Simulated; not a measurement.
# Cd2C4N4, RPBE: a self-consistent calculation at fixed positions

Program: an electronic-structure code (development build), plane waves with its own PAW datasets. The cell matches entry 4124709 of the Crystallography Open Database, at 0.978 times its volume per atom.

## Input

Lengths are in Å, energies in eV and positions fractional. Keys for the starting density, mixing and convergence are left out.

```yaml
crystal:
  lattice:
    - [6.25423441, 0.0, 0.0]
    - [0.0, 6.25423441, 0.0]
    - [0.0, 0.0, 6.25423441]
  atoms:
    - { symbol: Cd, position: [0.5, 0.5, 0.5] }
    - { symbol: C, position: [0.1923, 0.1923, 0.1923] }
    - { symbol: C, position: [0.1923, 0.8077, 0.8077] }
    - { symbol: C, position: [0.8077, 0.8077, 0.1923] }
    - { symbol: C, position: [0.8077, 0.1923, 0.8077] }
    - { symbol: Cd, position: [0.0, 0.0, 0.0] }
    - { symbol: "N", position: [0.2988, 0.2988, 0.2988] }
    - { symbol: "N", position: [0.2988, 0.7012, 0.7012] }
    - { symbol: "N", position: [0.7012, 0.7012, 0.2988] }
    - { symbol: "N", position: [0.7012, 0.2988, 0.7012] }
kpoints:
  mp_grid: { grid: [3, 3, 3], shift: [0.0, 0.0, 0.0] }
magnetization:
  spin_polarized: false
scf:
  occupations: { method: fermi_dirac, width: 0.1343 }
  lower_state_search: "off"
hamiltonian:
  pseudopotentials: { kind: paw }
  xc: rpbe
basis:
  ecutwfc: 420
```

## Result

- Free energy: -19073.6388 eV per cell, -1907.3639 eV per atom (its zero depends on the PAW datasets)
- Energy extrapolated to zero smearing: -19073.6388 eV per cell
- Valence electrons: 76
- k-points at the start of the run: 4
- Spin: not polarised

Electrons near each atom are the smooth valence density's integral over a sphere (radii in Å: Cd 1.40, C 1.06, N 1.02). The spheres may overlap, only waves up to 11 Å⁻¹ are summed, and the values aren't ionic charges.

| Atom | Electrons |
|---|---|
| Cd 1 | 18.78 |
| C 2 | 4.64 |
| C 3 | 4.64 |
| C 4 | 4.64 |
| C 5 | 4.64 |
| Cd 6 | 19.28 |
| N 7 | 5.36 |
| N 8 | 5.36 |
| N 9 | 5.36 |
| N 10 | 5.36 |

Long-wave Fourier components of the smooth valence density, as the integral over the cell of the density times exp(-iG·r), in electrons:

| h k l | d, Å | Re | Im |
|---|---|---|---|
| 0 0 1 | 6.254 | -0.47 | 0.00 |
| 0 1 0 | 6.254 | -0.47 | 0.00 |
| 1 0 0 | 6.254 | -0.47 | 0.00 |
| 0 1 1 | 4.422 | 35.6 | 0.00 |
| 0 1 -1 | 4.422 | 35.6 | 0.00 |
| 1 0 1 | 4.422 | 35.6 | 0.00 |
| 1 0 -1 | 4.422 | 35.6 | 0.00 |
| 1 1 0 | 4.422 | 35.6 | 0.00 |
| 1 -1 0 | 4.422 | 35.6 | 0.00 |
| 1 1 1 | 3.611 | 0.17 | 22.1 |
| 1 1 -1 | 3.611 | 0.17 | -22.1 |
| 1 -1 1 | 3.611 | 0.17 | -22.1 |
| 1 -1 -1 | 3.611 | 0.17 | 22.1 |
| 0 0 2 | 3.127 | 9.30 | 0.00 |

This state isn't known to be the ground state.
